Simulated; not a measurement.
# SmSe, r2SCAN with spin-orbit coupling: a self-consistent calculation at fixed positions

Program: an electronic-structure code (development build), plane waves with its own PAW datasets. The cell is a known structure type with other elements put in, at an estimated volume. It was generated, and needn't be a real material.

## Input

Lengths are in Å, energies in eV and positions fractional. Keys for the starting density, mixing and convergence are left out.

```yaml
crystal:
  lattice:
    - [0.0, 3.030182, 3.030182]
    - [3.030182, 0.0, 3.030182]
    - [3.030182, 3.030182, 0.0]
  atoms:
    - { symbol: Sm, position: [0.5, 0.5, 0.5], spin: 5, spin_axis: [0.0, 0.70711, 0.70711] }
    - { symbol: Se, position: [0.0, 0.0, 0.0] }
kpoints:
  mp_grid: { grid: [5, 5, 5], shift: [0.0, 0.0, 0.0] }
magnetization:
  noncollinear: true
  spin_orbit: true
scf:
  occupations: { method: methfessel_paxton, width: 0.059 }
hamiltonian:
  pseudopotentials: { kind: paw_fr }
  xc: r2scan
basis:
  ecutwfc: 500
```

## Result

- Free energy: -13720.3189 eV per cell, -6860.1594 eV per atom (its zero depends on the PAW datasets)
- Energy extrapolated to zero smearing: -13720.3193 eV per cell
- Valence electrons: 32
- k-points at the start of the run: 27
- Spin: spinor wavefunctions
- Total spin moment of the cell: about (0.0, 4.2, 4.2) μB

Electrons near each atom are the smooth valence density's integral over a sphere (radii in Å: Sm 1.40, Se 1.40). The spheres may overlap, only waves up to 11 Å⁻¹ are summed, and the values aren't ionic charges. The spin moments are the program's own, under a smooth weight round each atom that overlaps its neighbours', so an atom can show some of a neighbour's spin and they needn't add up to the total.

| Atom | Electrons | Spin moment (x, y, z), μB |
|---|---|---|
| Sm 1 | 13.73 | 0.00, 3.81, 3.81 |
| Se 2 | 15.19 | 0.00, -0.03, -0.03 |

Long-wave Fourier components of the smooth valence density, as its integral over the cell times exp(-iG·r), in electrons:

| h k l | d, Å | Re | Im |
|---|---|---|---|
| 0 0 1 | 3.499 | 2.02 | 0.00 |
| 0 1 0 | 3.499 | 2.02 | 0.00 |
| 1 0 0 | 3.499 | 2.02 | 0.00 |
| 1 1 1 | 3.499 | 2.02 | 0.00 |
| 0 1 1 | 3.030 | 19.9 | 0.00 |
| 1 0 1 | 3.030 | 19.9 | 0.00 |
| 1 1 0 | 3.030 | 19.9 | 0.00 |
| 0 1 -1 | 2.143 | 14.1 | 0.00 |
| 1 0 -1 | 2.143 | 14.1 | 0.00 |
| 1 1 2 | 2.143 | 14.1 | 0.00 |
| 1 2 1 | 2.143 | 14.1 | 0.00 |
| 1 -1 0 | 2.143 | 14.1 | 0.00 |
| 2 1 1 | 2.143 | 14.1 | 0.00 |
| 0 1 2 | 1.827 | 2.57 | 0.00 |

This state isn't known to be the ground state. An open f shell has many self-consistent states, and a run often ends in a higher one.
